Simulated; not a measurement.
# Ge4Ba, HSE06: a self-consistent calculation at fixed positions

Program: an electronic-structure code (development build), plane waves with its own PAW datasets. The cell is a known structure type with other elements put in, at an estimated volume. It was generated, and needn't be a real material.

## Input

Lengths are in Å, energies in eV and positions fractional. Keys for the starting density, mixing and convergence are left out.

```yaml
crystal:
  lattice:
    - [0.0, 4.550064, 0.0]
    - [4.550064, 0.0, 0.0]
    - [2.275032, 2.275032, -5.393223]
  atoms:
    - { symbol: Ge, position: [0.75, 0.25, 0.5] }
    - { symbol: Ge, position: [0.25, 0.75, 0.5] }
    - { symbol: Ge, position: [0.377, 0.377, 0.246] }
    - { symbol: Ge, position: [0.623, 0.623, 0.754] }
    - { symbol: Ba, position: [0.0, 0.0, 0.0] }
kpoints:
  mp_grid: { grid: [3, 3, 2], shift: [0, 0, 0] }
magnetization:
  spin_polarized: false
scf:
  occupations: { method: fermi_dirac }
hamiltonian:
  pseudopotentials: { kind: paw }
  xc: hse06
basis:
  ecutwfc: 420
```

## Result

The hybrid ran on the mesh above. Its free energy and density were then corrected to a 4×4×4 mesh, by adding the change that a PBE run showed between the two meshes.

- Free energy: -23138.5835 eV per cell, -4627.7167 eV per atom (its zero depends on the PAW datasets)
- Valence electrons: 66
- k-points at the start of the run: 8
- Spin: not polarised

Electrons near each atom are the smooth valence density's integral over a sphere (radii in Å: Ge 1.40, Ba 1.40). The spheres may overlap, only waves up to 11 Å⁻¹ are summed, and the values aren't ionic charges.

| Atom | Electrons |
|---|---|
| Ge 1 | 12.93 |
| Ge 2 | 12.93 |
| Ge 3 | 13.01 |
| Ge 4 | 13.01 |
| Ba 5 | 7.36 |

Long-wave Fourier components of the smooth valence density, as its integral over the cell times exp(-iG·r), in electrons:

| h k l | d, Å | Re | Im |
|---|---|---|---|
| 0 0 1 | 5.393 | -17.0 | 0.00 |
| 0 1 0 | 4.192 | -10.8 | 0.00 |
| 0 1 1 | 4.192 | -10.8 | 0.00 |
| 1 0 0 | 4.192 | -10.8 | 0.00 |
| 1 0 1 | 4.192 | -10.8 | 0.00 |
| 1 1 1 | 3.217 | 3.78 | 0.00 |
| 1 -1 0 | 3.217 | 3.78 | 0.00 |
| 0 1 2 | 2.821 | 15.7 | 0.00 |
| 0 1 -1 | 2.821 | 15.7 | 0.00 |
| 1 0 2 | 2.821 | 15.7 | 0.00 |
| 1 0 -1 | 2.821 | 15.7 | 0.00 |
| 1 1 0 | 2.763 | 21.7 | 0.00 |
| 1 1 2 | 2.763 | 21.7 | 0.00 |
| 1 -1 1 | 2.763 | 21.7 | 0.00 |

This state isn't known to be the ground state.
